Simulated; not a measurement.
# EuH, a composed functional: a self-consistent calculation at fixed positions

Program: an electronic-structure code (development build), plane waves with its own PAW datasets. The cell is a known structure type with other elements put in, at an estimated volume. It was generated, and needn't be a real material.

## Input

Lengths are in Å, energies in eV and positions fractional. Keys for the starting density, mixing and convergence are left out.

```yaml
crystal:
  lattice:
    - [0.0, 2.741335, 2.741335]
    - [2.741335, 0.0, 2.741335]
    - [2.741335, 2.741335, 0.0]
  atoms:
    - { symbol: Eu, position: [0.0, 0.0, 0.0] }
    - { symbol: H, position: [0.5, 0.5, 0.5] }
kpoints:
  mp_grid: { grid: [6, 6, 6], shift: [0.0, 0.0, 0.0] }
magnetization:
  spin_polarized: false
scf:
  occupations: { method: fermi_dirac, width: 0.0981 }
  lower_state_search: "off"
hamiltonian:
  pseudopotentials: { kind: paw }
  xc: { exchange: b88, correlation: lda }
basis:
  ecutwfc: 420
```

## Result

- Free energy: -8878.2055 eV per cell, -4439.1028 eV per atom (its zero depends on the PAW datasets)
- Energy extrapolated to zero smearing: -8877.7858 eV per cell
- Valence electrons: 18
- k-points at the start of the run: 16
- Spin: not polarised

Electrons near each atom are the smooth valence density's integral over a sphere (radii in Å: Eu 1.40, H 0.66). The spheres may overlap, only waves up to 11 Å⁻¹ are summed, and the values aren't ionic charges.

| Atom | Electrons |
|---|---|
| Eu 1 | 14.76 |
| H 2 | 0.62 |

Long-wave Fourier components of the smooth valence density, as its integral over the cell times exp(-iG·r), in electrons:

| h k l | d, Å | Re | Im |
|---|---|---|---|
| 0 0 1 | 3.165 | 9.34 | 0.00 |
| 0 1 0 | 3.165 | 9.34 | 0.00 |
| 1 0 0 | 3.165 | 9.34 | 0.00 |
| 1 1 1 | 3.165 | 9.34 | 0.00 |
| 0 1 1 | 2.741 | 9.61 | 0.00 |
| 1 0 1 | 2.741 | 9.61 | 0.00 |
| 1 1 0 | 2.741 | 9.61 | 0.00 |
| 0 1 -1 | 1.938 | 6.14 | 0.00 |
| 1 0 -1 | 1.938 | 6.14 | 0.00 |
| 1 1 2 | 1.938 | 6.14 | 0.00 |
| 1 -1 0 | 1.938 | 6.14 | 0.00 |
| 1 2 1 | 1.938 | 6.14 | 0.00 |
| 2 1 1 | 1.938 | 6.14 | 0.00 |
| 0 1 2 | 1.653 | 3.82 | 0.00 |

A later search on this cell and these settings reached a state 122 meV per atom lower, so the state above isn't the ground state.
